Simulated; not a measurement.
# Li8S8H8, r2SCAN: a self-consistent calculation at fixed positions

Program: an electronic-structure code (development build), plane waves with its own PAW datasets. The cell is a crystal's, with a point defect. It was generated, and needn't be a real material.

## Input

Lengths are in Å, energies in eV and positions fractional. Keys for the starting density, mixing and convergence are left out.

```yaml
crystal:
  lattice:
    - [-6.086642, -2.890441, 3.051902]
    - [6.032359, -2.947459, 2.872607]
    - [-0.106314, 5.762265, 5.847452]
  atoms:
    - { symbol: Li, position: [0.493337, 0.008804, 0.248489] }
    - { symbol: Li, position: [0.514468, 0.016103, 0.747859] }
    - { symbol: Li, position: [0.995923, 0.501275, 0.251482] }
    - { symbol: Li, position: [0.992955, 0.478027, 0.749085] }
    - { symbol: Li, position: [0.235822, 0.238781, 0.266514] }
    - { symbol: Li, position: [0.238316, 0.252866, 0.759059] }
    - { symbol: Li, position: [0.741209, 0.754659, 0.243517] }
    - { symbol: Li, position: [0.756, 0.748372, 0.743431] }
    - { symbol: S, position: [0.370844, 0.101874, 0.504575] }
    - { symbol: S, position: [0.343891, 0.099928, 0.005435] }
    - { symbol: S, position: [0.853184, 0.604044, 0.495724] }
    - { symbol: S, position: [0.846097, 0.592629, 0.004632] }
    - { symbol: S, position: [0.897888, 0.13852, 0.241536] }
    - { symbol: S, position: [0.87564, 0.121572, 0.731591] }
    - { symbol: S, position: [0.371535, 0.631135, 0.230492] }
    - { symbol: H, position: [0.369462, 0.625051, 0.739078] }
    - { symbol: H, position: [0.867664, 0.123093, 0.073346] }
    - { symbol: H, position: [0.879906, 0.12252, 0.55786] }
    - { symbol: H, position: [0.358856, 0.607684, 0.070144] }
    - { symbol: H, position: [0.373598, 0.629365, 0.568878] }
    - { symbol: H, position: [0.686768, 0.441275, 0.491473] }
    - { symbol: H, position: [0.695641, 0.421043, 0.993577] }
    - { symbol: S, position: [0.19629, 0.937978, 0.501345] }
    - { symbol: H, position: [0.198996, 0.949458, 0.990751] }
kpoints:
  mp_grid: { grid: [3, 3, 3], shift: [0.5, 0.5, 0.5] }
magnetization:
  spin_polarized: false
scf:
  occupations: { method: gaussian, width: 0.1088 }
  lower_state_search: "off"
hamiltonian:
  pseudopotentials: { kind: paw }
  xc: r2scan
basis:
  ecutwfc: 500
```

## Result

- Free energy: -9017.5454 eV per cell, -375.7311 eV per atom (its zero depends on the PAW datasets)
- Energy extrapolated to zero smearing: -9017.5330 eV per cell
- Valence electrons: 80
- k-points at the start of the run: 14
- Spin: not polarised

Electrons near each atom are the smooth valence density's integral over a sphere (radii in Å: Li 1.40, S 1.32, H 0.66). The spheres may overlap, only waves up to 11 Å⁻¹ are summed, and the values aren't ionic charges.

| Atom | Electrons |
|---|---|
| Li 1 | 2.63 |
| Li 2 | 2.57 |
| Li 3 | 2.70 |
| Li 4 | 2.54 |
| Li 5 | 2.68 |
| Li 6 | 2.50 |
| Li 7 | 2.60 |
| Li 8 | 2.53 |
| S 9 | 6.83 |
| S 10 | 5.63 |
| S 11 | 5.51 |
| S 12 | 5.51 |
| S 13 | 5.47 |
| S 14 | 5.46 |
| S 15 | 5.52 |
| H 16 | 0.54 |
| H 17 | 0.70 |
| H 18 | 0.67 |
| H 19 | 0.78 |
| H 20 | 0.48 |
| H 21 | 0.74 |
| H 22 | 0.75 |
| S 23 | 6.75 |
| H 24 | 0.87 |

Long-wave Fourier components of the smooth valence density, as the integral over the cell of the density times exp(-iG·r), in electrons:

| h k l | d, Å | Re | Im |
|---|---|---|---|
| 0 0 1 | 8.206 | -4.51 | -5.00 |
| 1 0 0 | 6.899 | 5.05 | -1.11 |
| 0 1 0 | 6.814 | 6.75 | -2.35 |
| 1 -1 0 | 6.058 | -0.80 | -8.01 |
| 1 0 1 | 5.353 | -4.71 | 4.84 |
| 0 1 -1 | 5.250 | -7.08 | -4.20 |
| 0 1 1 | 5.234 | -1.20 | 1.64 |
| 1 0 -1 | 5.212 | 1.89 | 0.41 |
| 1 -1 1 | 4.937 | 3.86 | 3.96 |
| 1 -1 -1 | 4.813 | -2.66 | 3.78 |
| 1 1 0 | 4.158 | -12.3 | -10.3 |
| 0 0 2 | 4.103 | -5.73 | -4.91 |
| 1 1 1 | 3.731 | -2.91 | -1.50 |
| 1 1 -1 | 3.688 | -0.29 | 3.28 |

This state isn't known to be the ground state.
